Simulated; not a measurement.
# Bi2CO5, r2SCAN: a self-consistent calculation at fixed positions

Program: an electronic-structure code (development build), plane waves with its own PAW datasets. The cell is strained, with displaced atoms. It was generated, and needn't be a real material.

## Input

Lengths are in Å, energies in eV and positions fractional. Keys for the starting density, mixing and convergence are left out.

```yaml
crystal:
  lattice:
    - [-0.003663, 3.892239, 0.048917]
    - [3.808912, -0.003665, -0.012986]
    - [1.925598, 1.857682, -6.699506]
  atoms:
    - { symbol: Bi, position: [0.972529, 0.989267, 0.013527] }
    - { symbol: Bi, position: [0.686295, 0.688361, 0.616526] }
    - { symbol: C, position: [0.284513, 0.343082, 0.327601] }
    - { symbol: O, position: [0.628503, 0.045256, 0.799441] }
    - { symbol: O, position: [0.126099, 0.601013, 0.799908] }
    - { symbol: O, position: [0.562519, 0.317794, 0.397553] }
    - { symbol: O, position: [0.004854, 0.257872, 0.393438] }
    - { symbol: O, position: [0.435098, 0.413108, 0.114137] }
kpoints:
  mp_grid: { grid: [5, 5, 3], shift: [0.0, 0.5, 0.0] }
magnetization:
  spin_polarized: false
scf:
  occupations: { method: fermi_dirac }
  lower_state_search: "off"
hamiltonian:
  pseudopotentials: { kind: paw }
  xc: r2scan
basis:
  ecutwfc: 500
```

## Result

- Free energy: -27909.4173 eV per cell, -3488.6772 eV per atom (its zero depends on the PAW datasets)
- Energy extrapolated to zero smearing: -27909.4171 eV per cell
- Valence electrons: 64
- k-points at the start of the run: 38
- Spin: not polarised

Electrons near each atom are the smooth valence density's integral over a sphere (radii in Å: Bi 1.40, C 1.06, O 0.95). The spheres may overlap, only waves up to 11 Å⁻¹ are summed, and the values aren't ionic charges.

| Atom | Electrons |
|---|---|
| Bi 1 | 12.48 |
| Bi 2 | 12.72 |
| C 3 | 6.48 |
| O 4 | 5.72 |
| O 5 | 5.67 |
| O 6 | 6.05 |
| O 7 | 6.41 |
| O 8 | 5.77 |

Long-wave Fourier components of the smooth valence density, as the integral over the cell of the density times exp(-iG·r), in electrons:

| h k l | d, Å | Re | Im |
|---|---|---|---|
| 0 0 1 | 6.716 | 0.43 | 4.65 |
| 1 0 0 | 3.763 | 0.86 | 7.84 |
| 1 0 1 | 3.712 | 0.47 | -6.71 |
| 0 1 1 | 3.671 | -5.16 | 4.24 |
| 0 1 0 | 3.658 | -1.45 | -3.35 |
| 0 0 2 | 3.358 | 3.60 | 1.76 |
| 1 0 -1 | 2.975 | 13.4 | -5.89 |
| 0 1 2 | 2.911 | 19.5 | 1.49 |
| 1 0 2 | 2.901 | 12.0 | 8.86 |
| 0 1 -1 | 2.891 | 23.1 | -1.30 |
| 1 -1 0 | 2.724 | 12.3 | 3.65 |
| 1 1 1 | 2.720 | 8.42 | 2.33 |
| 1 -1 -1 | 2.545 | 3.62 | 8.21 |
| 1 1 0 | 2.532 | 2.91 | 7.62 |

This state isn't known to be the ground state.
